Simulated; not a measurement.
# Zn2Bi4O8, PBE: a self-consistent calculation at fixed positions

Program: an electronic-structure code (development build), plane waves with its own PAW datasets. The cell is a known structure type with other elements put in, then strained and with its atoms displaced. It was generated, and needn't be a real material.

## Input

Lengths are in Å, energies in eV and positions fractional. Keys for the starting density, mixing and convergence are left out.

```yaml
crystal:
  lattice:
    - [-0.059074, 4.674986, 4.473124]
    - [4.58757, -0.057566, 4.471616]
    - [4.605466, 4.691373, -0.075462]
  atoms:
    - { symbol: Zn, position: [0.9951, 0.996855, 0.005792] }
    - { symbol: Zn, position: [0.248836, 0.243113, 0.254329] }
    - { symbol: Bi, position: [0.616789, 0.628196, 0.640323] }
    - { symbol: Bi, position: [0.130203, 0.618095, 0.629659] }
    - { symbol: Bi, position: [0.622885, 0.626512, 0.129276] }
    - { symbol: Bi, position: [0.626214, 0.145805, 0.605576] }
    - { symbol: O, position: [0.379755, 0.389941, 0.38588] }
    - { symbol: O, position: [0.396495, 0.875452, 0.859574] }
    - { symbol: O, position: [0.378692, 0.37253, 0.850929] }
    - { symbol: O, position: [0.860445, 0.402673, 0.868655] }
    - { symbol: O, position: [0.844928, 0.38631, 0.3907] }
    - { symbol: O, position: [0.88294, 0.858717, 0.860164] }
    - { symbol: O, position: [0.382885, 0.851058, 0.381769] }
    - { symbol: O, position: [0.868403, 0.85554, 0.402043] }
kpoints:
  mp_grid: { grid: [4, 4, 4], shift: [0.5, 0.0, 0.5] }
magnetization:
  spin_polarized: false
scf:
  occupations: { method: fermi_dirac }
  lower_state_search: "off"
hamiltonian:
  pseudopotentials: { kind: paw }
  xc: pbe
basis:
  ecutwfc: 420
```

## Result

- Free energy: -60753.6338 eV per cell, -4339.5453 eV per atom (its zero depends on the PAW datasets)
- Energy extrapolated to zero smearing: -60753.6307 eV per cell
- Valence electrons: 132
- k-points at the start of the run: 32
- Spin: not polarised

Electrons near each atom are the smooth valence density's integral over a sphere (radii in Å: Zn 1.40, Bi 1.40, O 0.95). The spheres may overlap, only waves up to 11 Å⁻¹ are summed, and the values aren't ionic charges.

| Atom | Electrons |
|---|---|
| Zn 1 | 11.13 |
| Zn 2 | 11.08 |
| Bi 3 | 13.08 |
| Bi 4 | 13.10 |
| Bi 5 | 13.03 |
| Bi 6 | 13.09 |
| O 7 | 5.76 |
| O 8 | 5.71 |
| O 9 | 5.73 |
| O 10 | 5.73 |
| O 11 | 5.75 |
| O 12 | 5.71 |
| O 13 | 5.72 |
| O 14 | 5.71 |

Long-wave Fourier components of the smooth valence density, as its integral over the cell times exp(-iG·r), in electrons:

| h k l | d, Å | Re | Im |
|---|---|---|---|
| 0 0 1 | 5.371 | -9.59 | 8.62 |
| 1 0 0 | 5.344 | -8.92 | 7.74 |
| 0 1 0 | 5.340 | -9.71 | 8.08 |
| 1 1 1 | 5.253 | -8.87 | -8.61 |
| 1 0 1 | 4.711 | 1.97 | 0.20 |
| 0 1 1 | 4.625 | 0.13 | -0.38 |
| 1 1 0 | 4.509 | 1.29 | -0.07 |
| 1 -1 0 | 3.316 | 18.0 | -1.71 |
| 1 1 2 | 3.286 | 18.1 | 1.55 |
| 0 1 -1 | 3.284 | 18.1 | 3.30 |
| 1 0 -1 | 3.256 | 17.7 | 0.03 |
| 2 1 1 | 3.232 | 17.6 | 2.36 |
| 1 2 1 | 3.202 | 17.8 | 3.76 |
| 1 -1 1 | 2.840 | 19.0 | -17.9 |

This state isn't known to be the ground state.
